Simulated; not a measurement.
# Sr4Zr4O12, a composed functional: a self-consistent calculation at fixed positions

Program: an electronic-structure code (development build), plane waves with its own PAW datasets. The cell is strained, with displaced atoms. It was generated, and needn't be a real material.

## Input

Lengths are in Å, energies in eV and positions fractional. Keys for the starting density, mixing and convergence are left out.

```yaml
crystal:
  lattice:
    - [8.561228, -0.012747, -0.176618]
    - [-0.012747, 8.273794, 0.166159]
    - [-0.088309, 0.083079, 4.060153]
  atoms:
    - { symbol: Sr, position: [0.246095, 0.262211, 0.483324] }
    - { symbol: Sr, position: [0.260711, 0.750187, 0.496795] }
    - { symbol: Sr, position: [0.754102, 0.25428, 0.506872] }
    - { symbol: Sr, position: [0.751002, 0.753927, 0.511958] }
    - { symbol: Zr, position: [0.998557, 0.011511, 0.988406] }
    - { symbol: Zr, position: [0.997254, 0.49425, 0.022405] }
    - { symbol: Zr, position: [0.493571, 0.004621, 0.010849] }
    - { symbol: Zr, position: [0.494909, 0.493898, 0.988505] }
    - { symbol: O, position: [0.252713, 0.002541, 0.997044] }
    - { symbol: O, position: [0.255084, 0.504722, 0.007615] }
    - { symbol: O, position: [0.746085, 0.997912, 0.981247] }
    - { symbol: O, position: [0.762095, 0.494111, 0.993553] }
    - { symbol: O, position: [0.002187, 0.249587, 0.000544] }
    - { symbol: O, position: [0.003535, 0.750778, 0.993932] }
    - { symbol: O, position: [0.504402, 0.254819, 0.986922] }
    - { symbol: O, position: [0.496407, 0.750776, 0.988047] }
    - { symbol: O, position: [0.002011, 0.998439, 0.488632] }
    - { symbol: O, position: [0.003268, 0.504965, 0.502391] }
    - { symbol: O, position: [0.500133, 0.003211, 0.505335] }
    - { symbol: O, position: [0.496088, 0.509366, 0.505563] }
kpoints:
  mp_grid: { grid: [2, 2, 5], shift: [0.0, 0.0, 0.5] }
magnetization:
  spin_polarized: false
scf:
  occupations: { method: gaussian, width: 0.0359 }
  lower_state_search: "off"
hamiltonian:
  pseudopotentials: { kind: paw }
  xc: { exchange: pbe, correlation: lyp }
basis:
  ecutwfc: 420
```

## Result

- Free energy: -37757.3276 eV per cell, -1887.8664 eV per atom (its zero depends on the PAW datasets)
- Energy extrapolated to zero smearing: -37757.3276 eV per cell
- Valence electrons: 160
- k-points at the start of the run: 12
- Spin: not polarised

Electrons near each atom are the smooth valence density's integral over a sphere (radii in Å: Sr 1.40, Zr 1.40, O 0.95). The spheres may overlap, only waves up to 11 Å⁻¹ are summed, and the values aren't ionic charges.

| Atom | Electrons |
|---|---|
| Sr 1 | 7.98 |
| Sr 2 | 7.97 |
| Sr 3 | 7.97 |
| Sr 4 | 7.95 |
| Zr 5 | 10.55 |
| Zr 6 | 10.66 |
| Zr 7 | 10.56 |
| Zr 8 | 10.63 |
| O 9 | 5.72 |
| O 10 | 5.73 |
| O 11 | 5.70 |
| O 12 | 5.73 |
| O 13 | 5.82 |
| O 14 | 5.71 |
| O 15 | 5.79 |
| O 16 | 5.73 |
| O 17 | 5.78 |
| O 18 | 5.79 |
| O 19 | 5.78 |
| O 20 | 5.79 |

Long-wave Fourier components of the smooth valence density, as its integral over the cell times exp(-iG·r), in electrons:

| h k l | d, Å | Re | Im |
|---|---|---|---|
| 1 0 0 | 8.555 | -0.06 | -1.00 |
| 0 1 0 | 8.269 | -0.76 | -1.30 |
| 1 -1 0 | 5.951 | -0.94 | 1.86 |
| 1 1 0 | 5.941 | 0.21 | -0.61 |
| 2 0 0 | 4.278 | 27.9 | 3.11 |
| 0 2 0 | 4.134 | 27.4 | 0.59 |
| 0 0 1 | 4.055 | 27.2 | 1.25 |
| 2 -1 0 | 3.802 | 1.49 | -0.61 |
| 2 1 0 | 3.797 | -0.94 | -2.11 |
| 1 0 -1 | 3.726 | 2.44 | 1.55 |
| 1 -2 0 | 3.725 | 0.76 | -0.21 |
| 1 2 0 | 3.720 | -0.68 | -0.87 |
| 0 1 1 | 3.700 | -0.49 | -0.88 |
| 1 0 1 | 3.606 | -2.25 | -2.01 |

This state isn't known to be the ground state.
